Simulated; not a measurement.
# Tl2F2In2Sb2, a composed functional: a self-consistent calculation at fixed positions

Program: an electronic-structure code (development build), plane waves with its own PAW datasets. The cell is disordered. It was generated, and needn't be a real material.

## Input

Lengths are in Å, energies in eV and positions fractional. Keys for the starting density, mixing and convergence are left out.

```yaml
crystal:
  lattice:
    - [5.803877, 1.298759, 0.041854]
    - [-0.735622, 5.310339, 0.477499]
    - [-0.466139, 0.717523, 7.136822]
  atoms:
    - { symbol: Tl, position: [0.858091, 0.834964, 0.963352] }
    - { symbol: Tl, position: [0.627463, 0.570839, 0.363327] }
    - { symbol: F, position: [0.312675, 0.82008, 0.93782] }
    - { symbol: F, position: [0.150252, 0.18903, 0.875005] }
    - { symbol: In, position: [0.153612, 0.341651, 0.239055] }
    - { symbol: In, position: [0.478076, 0.022312, 0.603319] }
    - { symbol: Sb, position: [0.096596, 0.614537, 0.610285] }
    - { symbol: Sb, position: [0.541214, 0.376535, 0.922012] }
kpoints:
  mp_grid: { grid: [3, 4, 3], shift: [0.5, 0.0, 0.5] }
magnetization:
  spin_polarized: false
scf:
  occupations: { method: fermi_dirac }
  lower_state_search: "off"
hamiltonian:
  pseudopotentials: { kind: paw }
  xc: { exchange: r2scan, correlation: pbe }
basis:
  ecutwfc: 500
```

## Result

- Free energy: -48749.9997 eV per cell, -6093.7500 eV per atom (its zero depends on the PAW datasets)
- Energy extrapolated to zero smearing: -48749.9431 eV per cell
- Valence electrons: 96
- k-points at the start of the run: 19
- Spin: not polarised

Electrons near each atom are the smooth valence density's integral over a sphere (radii in Å: Tl 1.40, F 0.96, In 1.40, Sb 1.40). The spheres may overlap, only waves up to 11 Å⁻¹ are summed, and the values aren't ionic charges.

| Atom | Electrons |
|---|---|
| Tl 1 | 11.16 |
| Tl 2 | 11.19 |
| F 3 | 6.66 |
| F 4 | 6.66 |
| In 5 | 11.22 |
| In 6 | 11.22 |
| Sb 7 | 12.84 |
| Sb 8 | 12.79 |

Long-wave Fourier components of the smooth valence density, as its integral over the cell times exp(-iG·r), in electrons:

| h k l | d, Å | Re | Im |
|---|---|---|---|
| 0 0 1 | 7.040 | 7.81 | 11.7 |
| 1 0 0 | 5.919 | -5.82 | -9.97 |
| 0 1 0 | 5.256 | -12.0 | 2.36 |
| 0 1 1 | 4.682 | 0.62 | 6.42 |
| 1 0 -1 | 4.651 | -3.22 | 4.49 |
| 1 0 1 | 4.419 | 6.45 | -0.74 |
| 1 1 0 | 4.122 | -11.3 | 5.73 |
| 0 1 -1 | 3.860 | 10.2 | -16.7 |
| 1 -1 0 | 3.764 | 5.86 | -7.33 |
| 1 1 1 | 3.759 | 1.57 | 4.57 |
| 1 -1 -1 | 3.591 | 9.10 | 11.5 |
| 0 0 2 | 3.520 | 11.6 | 10.6 |
| 1 1 -1 | 3.384 | 22.9 | -1.35 |
| 0 1 2 | 3.238 | 12.7 | 6.08 |

This state isn't known to be the ground state.
